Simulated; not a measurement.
# Ir15, r2SCAN: a self-consistent calculation at fixed positions

Program: an electronic-structure code (development build), plane waves with its own PAW datasets. The cell is a slab in vacuum. It was generated, and needn't be a real material.

## Input

Lengths are in Å, energies in eV and positions fractional. Keys for the starting density, mixing and convergence are left out.

```yaml
crystal:
  lattice:
    - [2.731172, 0.0, 0.0]
    - [-0.009532, -3.88539, 0.0]
    - [0.0, 0.0, 36.46943485]
  atoms:
    - { symbol: Ir, position: [0.192408, 0.25476, 0.23307189] }
    - { symbol: Ir, position: [0.697052, 0.772781, 0.27852551] }
    - { symbol: Ir, position: [0.193381, 0.238806, 0.31364466] }
    - { symbol: Ir, position: [0.772025, 0.789794, 0.35112409] }
    - { symbol: Ir, position: [0.309372, 0.246434, 0.38825886] }
    - { symbol: Ir, position: [0.780992, 0.827386, 0.42851767] }
    - { symbol: Ir, position: [0.251075, 0.288792, 0.46033447] }
    - { symbol: Ir, position: [0.649292, 0.736695, 0.50282764] }
    - { symbol: Ir, position: [0.244505, 0.315825, 0.5382354] }
    - { symbol: Ir, position: [0.647087, 0.79275, 0.57585913] }
    - { symbol: Ir, position: [0.259975, 0.312086, 0.615481] }
    - { symbol: Ir, position: [0.787558, 0.714621, 0.65505324] }
    - { symbol: Ir, position: [0.223494, 0.322651, 0.69033784] }
    - { symbol: Ir, position: [0.728976, 0.809102, 0.73067478] }
    - { symbol: Ir, position: [0.279122, 0.315272, 0.76692811] }
kpoints:
  mp_grid: { grid: [7, 5, 1], shift: [0.5, 0.0, 0.0] }
magnetization:
  spin_polarized: false
scf:
  occupations: { method: gaussian, width: 0.0347 }
  lower_state_search: "off"
hamiltonian:
  pseudopotentials: { kind: paw }
  xc: r2scan
efield:
  axis: 3
  dipole_correction: true
basis:
  ecutwfc: 500
```

## Result

- Free energy: -179221.8582 eV per cell, -11948.1239 eV per atom (its zero depends on the PAW datasets)
- Energy extrapolated to zero smearing: -179221.8540 eV per cell
- Valence electrons: 255
- k-points at the start of the run: 18
- Spin: not polarised

Electrons near each atom are the smooth valence density's integral over a sphere (radii in Å: Ir 1.40). The spheres may overlap, only waves up to 11 Å⁻¹ are summed, and the values aren't ionic charges.

| Atom | Electrons |
|---|---|
| Ir 1 | 15.62 |
| Ir 2 | 16.00 |
| Ir 3 | 16.20 |
| Ir 4 | 16.24 |
| Ir 5 | 16.23 |
| Ir 6 | 16.29 |
| Ir 7 | 16.27 |
| Ir 8 | 16.30 |
| Ir 9 | 16.29 |
| Ir 10 | 16.15 |
| Ir 11 | 16.19 |
| Ir 12 | 16.39 |
| Ir 13 | 16.31 |
| Ir 14 | 16.02 |
| Ir 15 | 15.80 |

Long-wave Fourier components of the smooth valence density, as its integral over the cell times exp(-iG·r), in electrons:

| h k l | d, Å | Re | Im |
|---|---|---|---|
| 0 0 1 | 36.469 | -139 | 1.56 |
| 0 0 2 | 18.235 | -28.5 | 1.88 |
| 0 0 3 | 12.156 | 36.5 | -4.03 |
| 0 0 4 | 9.117 | 25.4 | -0.04 |
| 0 0 5 | 7.294 | -12.8 | 3.07 |
| 0 0 6 | 6.078 | -18.8 | 0.37 |
| 0 0 7 | 5.210 | 0.93 | -2.60 |
| 0 0 8 | 4.559 | 9.15 | -2.26 |
| 0 0 9 | 4.052 | 12.5 | 5.96 |
| 0 1 0 | 3.885 | -7.52 | -11.0 |
| 0 1 1 | 3.864 | 0.52 | -20.0 |
| 0 1 -1 | 3.864 | 7.16 | 13.7 |
| 0 1 2 | 3.800 | 1.75 | 26.6 |
| 0 1 -2 | 3.800 | -2.63 | -4.75 |

This state isn't known to be the ground state.
